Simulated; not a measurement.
# Sb2Be5, PBE: a self-consistent calculation at fixed positions

Program: an electronic-structure code (development build), plane waves with its own PAW datasets. The cell is a crystal's, with a point defect. It was generated, and needn't be a real material.

## Input

Lengths are in Å, energies in eV and positions fractional. Keys for the starting density, mixing and convergence are left out.

```yaml
crystal:
  lattice:
    - [2.547523, 4.410879, 0.000576]
    - [-2.546732, 4.410422, -0.000322]
    - [0.000573, -2.940298, 4.744301]
  atoms:
    - { symbol: Sb, position: [0.210527, 0.148757, 0.55036] }
    - { symbol: Sb, position: [0.822251, 0.859132, 0.468726] }
    - { symbol: Be, position: [0.414477, 0.101864, 0.286695] }
    - { symbol: Be, position: [0.788585, 0.439194, 0.257383] }
    - { symbol: Be, position: [0.142121, 0.7021, 0.250247] }
    - { symbol: Be, position: [0.595016, 0.91233, 0.758517] }
    - { symbol: Be, position: [0.240598, 0.58133, 0.766732] }
kpoints:
  mp_grid: { grid: [4, 4, 4], shift: [0.0, 0.0, 0.5] }
magnetization:
  spin_polarized: false
scf:
  occupations: { method: fermi_dirac, width: 0.0208 }
  lower_state_search: "off"
hamiltonian:
  pseudopotentials: { kind: paw }
  xc: pbe
basis:
  ecutwfc: 420
```

## Result

- Free energy: -13416.3550 eV per cell, -1916.6221 eV per atom (its zero depends on the PAW datasets)
- Energy extrapolated to zero smearing: -13416.3523 eV per cell
- Valence electrons: 40
- k-points at the start of the run: 32
- Spin: not polarised

Electrons near each atom are the smooth valence density's integral over a sphere (radii in Å: Sb 1.40, Be 1.31). The spheres may overlap, only waves up to 11 Å⁻¹ are summed, and the values aren't ionic charges.

| Atom | Electrons |
|---|---|
| Sb 1 | 14.11 |
| Sb 2 | 14.12 |
| Be 3 | 2.77 |
| Be 4 | 2.20 |
| Be 5 | 2.10 |
| Be 6 | 2.49 |
| Be 7 | 2.15 |

Long-wave Fourier components of the smooth valence density, as its integral over the cell times exp(-iG·r), in electrons:

| h k l | d, Å | Re | Im |
|---|---|---|---|
| 0 0 1 | 4.744 | -23.0 | 0.16 |
| 1 0 0 | 4.214 | 6.75 | -1.61 |
| 0 1 0 | 4.213 | 13.3 | 0.73 |
| 1 1 -1 | 4.213 | 7.95 | -0.04 |
| 0 1 -1 | 3.750 | -15.9 | -0.73 |
| 1 0 -1 | 3.749 | -11.9 | 1.17 |
| 1 1 0 | 3.749 | -11.9 | 2.26 |
| 1 0 1 | 2.770 | -1.27 | -0.07 |
| 1 1 -2 | 2.769 | -0.39 | -0.14 |
| 0 1 1 | 2.769 | -6.97 | 0.77 |
| 1 -1 0 | 2.547 | 13.6 | -1.40 |
| 2 1 -1 | 2.547 | 14.8 | -2.38 |
| 1 2 -1 | 2.546 | 13.6 | -1.53 |
| 0 1 -2 | 2.392 | 13.1 | 0.93 |

This state isn't known to be the ground state.
